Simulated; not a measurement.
# CsS, BLYP: a self-consistent calculation at fixed positions

Program: an electronic-structure code (development build), plane waves with its own PAW datasets. The cell is strained, with displaced atoms. It was generated, and needn't be a real material.

## Input

Lengths are in Å, energies in eV and positions fractional. Keys for the starting density, mixing and convergence are left out.

```yaml
crystal:
  lattice:
    - [4.357319, -0.001263, 0.005017]
    - [-0.001263, 4.356197, 0.011187]
    - [0.005017, 0.011187, 4.345371]
  atoms:
    - { symbol: Cs, position: [0.892697, 0.957437, 0.975648] }
    - { symbol: S, position: [0.404112, 0.487232, 0.568077] }
kpoints:
  mp_grid: { grid: [4, 4, 4], shift: [0.0, 0.5, 0.5] }
magnetization:
  spin_polarized: false
scf:
  occupations: { method: methfessel_paxton, width: 0.0678 }
  lower_state_search: "off"
hamiltonian:
  pseudopotentials: { kind: paw }
  xc: blyp
basis:
  ecutwfc: 420
```

## Result

- Free energy: -6596.8801 eV per cell, -3298.4401 eV per atom (its zero depends on the PAW datasets)
- Energy extrapolated to zero smearing: -6596.8778 eV per cell
- Valence electrons: 15
- k-points at the start of the run: 32
- Spin: not polarised

Electrons near each atom are the smooth valence density's integral over a sphere (radii in Å: Cs 1.40, S 1.32). The spheres may overlap, only waves up to 11 Å⁻¹ are summed, and the values aren't ionic charges.

| Atom | Electrons |
|---|---|
| Cs 1 | 6.68 |
| S 2 | 5.01 |

Long-wave Fourier components of the smooth valence density, as its integral over the cell times exp(-iG·r), in electrons:

| h k l | d, Å | Re | Im |
|---|---|---|---|
| 1 0 0 | 4.357 | 0.54 | 0.82 |
| 0 1 0 | 4.356 | 0.77 | 1.01 |
| 0 0 1 | 4.345 | 1.24 | 2.51 |
| 0 1 1 | 3.084 | 5.45 | 0.35 |
| 1 -1 0 | 3.082 | 5.25 | 2.61 |
| 1 0 1 | 3.080 | 4.83 | 2.79 |
| 1 1 0 | 3.080 | 3.97 | 4.26 |
| 1 0 -1 | 3.073 | 4.12 | 3.90 |
| 0 1 -1 | 3.068 | 5.46 | 1.67 |
| 1 1 1 | 2.519 | -0.78 | 1.31 |
| 1 -1 -1 | 2.516 | 0.88 | -0.92 |
| 1 -1 1 | 2.511 | -0.07 | 0.87 |
| 1 1 -1 | 2.506 | 0.60 | -0.17 |
| 2 0 0 | 2.179 | 0.64 | 2.08 |

This state isn't known to be the ground state.
